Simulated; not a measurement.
# PdH, r2SCAN: a self-consistent calculation at fixed positions

Program: an electronic-structure code (development build), plane waves with its own PAW datasets. The cell is strained, with displaced atoms. It was generated, and needn't be a real material.

## Input

Lengths are in Å, energies in eV and positions fractional. Keys for the starting density, mixing and convergence are left out.

```yaml
crystal:
  lattice:
    - [0.04522, 1.885864, 1.909305]
    - [2.000107, 0.027488, 1.927037]
    - [2.031793, 1.935283, -0.004198]
  atoms:
    - { symbol: Pd, position: [0.055057, 0.024885, 0.895758] }
    - { symbol: H, position: [0.446675, 0.551496, 0.441862] }
kpoints:
  mp_grid: { grid: [8, 8, 8], shift: [0.5, 0.5, 0.0] }
magnetization:
  spin_polarized: false
scf:
  occupations: { method: gaussian, width: 0.2489 }
  lower_state_search: "off"
hamiltonian:
  pseudopotentials: { kind: paw }
  xc: r2scan
basis:
  ecutwfc: 500
```

## Result

- Free energy: -7001.4098 eV per cell, -3500.7049 eV per atom (its zero depends on the PAW datasets)
- Energy extrapolated to zero smearing: -7001.4045 eV per cell
- Valence electrons: 19
- k-points at the start of the run: 256
- Spin: not polarised

Electrons near each atom are the smooth valence density's integral over a sphere (radii in Å: Pd 1.40, H 0.66). The spheres may overlap, only waves up to 11 Å⁻¹ are summed, and the values aren't ionic charges.

| Atom | Electrons |
|---|---|
| Pd 1 | 17.87 |
| H 2 | 0.71 |

Long-wave Fourier components of the smooth valence density, as the integral over the cell of the density times exp(-iG·r), in electrons:

| h k l | d, Å | Re | Im |
|---|---|---|---|
| 0 0 1 | 2.268 | 6.56 | 5.22 |
| 1 1 1 | 2.260 | 8.26 | 1.15 |
| 0 1 0 | 2.219 | 8.06 | -1.19 |
| 1 0 0 | 2.192 | 7.53 | -3.05 |
| 0 1 1 | 1.992 | 6.89 | 3.55 |
| 1 1 0 | 1.920 | 6.48 | -3.35 |
| 1 0 1 | 1.896 | 6.78 | 2.31 |
| 1 1 2 | 1.401 | 2.57 | 2.67 |
| 1 2 1 | 1.387 | 3.60 | 0.00 |
| 1 0 -1 | 1.377 | 1.99 | -2.80 |
| 0 1 -1 | 1.357 | 2.34 | -2.43 |
| 1 -1 0 | 1.347 | 3.19 | -0.47 |
| 2 1 1 | 1.341 | 3.14 | -0.46 |
| 1 2 2 | 1.206 | 1.54 | 1.20 |

This state isn't known to be the ground state.
